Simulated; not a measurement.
# Ca8Sb8Cu8, a composed functional: a self-consistent calculation at fixed positions

Program: an electronic-structure code (development build), plane waves with its own PAW datasets. The cell is disordered. It was generated, and needn't be a real material.

## Input

Lengths are in Å, energies in eV and positions fractional. Keys for the starting density, mixing and convergence are left out.

```yaml
crystal:
  lattice:
    - [8.657495, -0.659618, -1.949681]
    - [-0.327855, 8.571797, 0.273716]
    - [-0.791574, -1.72876, 8.493067]
  atoms:
    - { symbol: Ca, position: [0.361898, 0.591507, 0.838876] }
    - { symbol: Ca, position: [0.234974, 0.22822, 0.256063] }
    - { symbol: Ca, position: [0.746114, 0.57775, 0.504769] }
    - { symbol: Ca, position: [0.943178, 0.877712, 0.02053] }
    - { symbol: Ca, position: [0.721037, 0.471535, 0.842014] }
    - { symbol: Ca, position: [0.117264, 0.564244, 0.057179] }
    - { symbol: Ca, position: [0.338865, 0.158577, 0.9317] }
    - { symbol: Ca, position: [0.668542, 0.922922, 0.438954] }
    - { symbol: Sb, position: [0.006204, 0.295767, 0.706795] }
    - { symbol: Sb, position: [0.938699, 0.223953, 0.982744] }
    - { symbol: Sb, position: [0.285981, 0.256261, 0.617661] }
    - { symbol: Sb, position: [0.637713, 0.102501, 0.755837] }
    - { symbol: Sb, position: [0.831063, 0.456322, 0.194532] }
    - { symbol: Sb, position: [0.671225, 0.711932, 0.120899] }
    - { symbol: Sb, position: [0.077039, 0.432093, 0.458118] }
    - { symbol: Sb, position: [0.389111, 0.570922, 0.490126] }
    - { symbol: Cu, position: [0.697206, 0.076608, 0.079799], spin: 1.0 }
    - { symbol: Cu, position: [0.101553, 0.731483, 0.631596], spin: 1.0 }
    - { symbol: Cu, position: [0.789207, 0.241971, 0.391794], spin: 1.0 }
    - { symbol: Cu, position: [0.029796, 0.002666, 0.533753], spin: 1.0 }
    - { symbol: Cu, position: [0.625057, 0.77765, 0.751101], spin: 1.0 }
    - { symbol: Cu, position: [0.54628, 0.269925, 0.510283], spin: 1.0 }
    - { symbol: Cu, position: [0.220811, 0.80977, 0.376151], spin: 1.0 }
    - { symbol: Cu, position: [0.414973, 0.903723, 0.120372], spin: 1.0 }
kpoints:
  mp_grid: { grid: [2, 2, 3], shift: [0.0, 0.0, 0.0] }
magnetization:
  spin_polarized: true
scf:
  occupations: { method: cold, width: 0.0637 }
hamiltonian:
  pseudopotentials: { kind: paw }
  xc: { exchange: r2scan, correlation: pbe }
basis:
  ecutwfc: 500
```

## Result

- Free energy: -119603.5633 eV per cell, -4983.4818 eV per atom (its zero depends on the PAW datasets)
- Energy extrapolated to zero smearing: -119603.5637 eV per cell
- Valence electrons: 352
- k-points at the start of the run: 8
- Spin: collinear

Electrons near each atom are the smooth valence density's integral over a sphere (radii in Å: Ca 1.40, Sb 1.40, Cu 1.40). The spheres may overlap, only waves up to 11 Å⁻¹ are summed, and the values aren't ionic charges. The spin moments are the program's own, from other spheres that don't overlap.

| Atom | Electrons | Spin moment, μB |
|---|---|---|
| Ca 1 | 8.49 | 0.00 |
| Ca 2 | 8.48 | -0.03 |
| Ca 3 | 8.45 | 0.01 |
| Ca 4 | 8.40 | -0.02 |
| Ca 5 | 8.56 | -0.01 |
| Ca 6 | 8.44 | -0.05 |
| Ca 7 | 8.37 | -0.03 |
| Ca 8 | 8.42 | 0.01 |
| Sb 9 | 13.19 | 0.01 |
| Sb 10 | 13.34 | 0.01 |
| Sb 11 | 13.33 | 0.00 |
| Sb 12 | 13.17 | -0.01 |
| Sb 13 | 13.27 | 0.00 |
| Sb 14 | 13.21 | 0.01 |
| Sb 15 | 13.37 | 0.00 |
| Sb 16 | 13.17 | 0.00 |
| Cu 17 | 18.27 | 0.00 |
| Cu 18 | 18.21 | 0.01 |
| Cu 19 | 18.40 | 0.01 |
| Cu 20 | 18.23 | 0.01 |
| Cu 21 | 18.35 | 0.01 |
| Cu 22 | 18.40 | 0.00 |
| Cu 23 | 18.11 | 0.01 |
| Cu 24 | 18.16 | 0.00 |

Long-wave Fourier components of the smooth valence density, as the integral over the cell of the density times exp(-iG·r), in electrons:

| h k l | d, Å | Re | Im |
|---|---|---|---|
| 1 0 0 | 8.392 | 3.70 | 21.7 |
| 0 1 0 | 8.336 | 11.1 | -15.5 |
| 0 0 1 | 8.153 | -40.8 | 4.54 |
| 1 0 -1 | 7.056 | -20.2 | 34.1 |
| 0 1 -1 | 6.549 | 17.2 | 19.0 |
| 1 -1 0 | 6.511 | -38.6 | 24.9 |
| 1 1 -1 | 5.475 | -21.3 | -16.7 |
| 1 1 0 | 5.456 | 9.73 | -6.69 |
| 0 1 1 | 5.303 | 23.0 | 5.86 |
| 1 -1 -1 | 5.301 | 0.76 | -10.1 |
| 1 0 1 | 5.103 | -10.4 | 28.6 |
| 1 -1 1 | 4.899 | -19.6 | 57.8 |
| 2 0 -1 | 4.322 | -40.5 | -3.24 |
| 1 0 -2 | 4.224 | 18.0 | -4.97 |

This state isn't known to be the ground state.
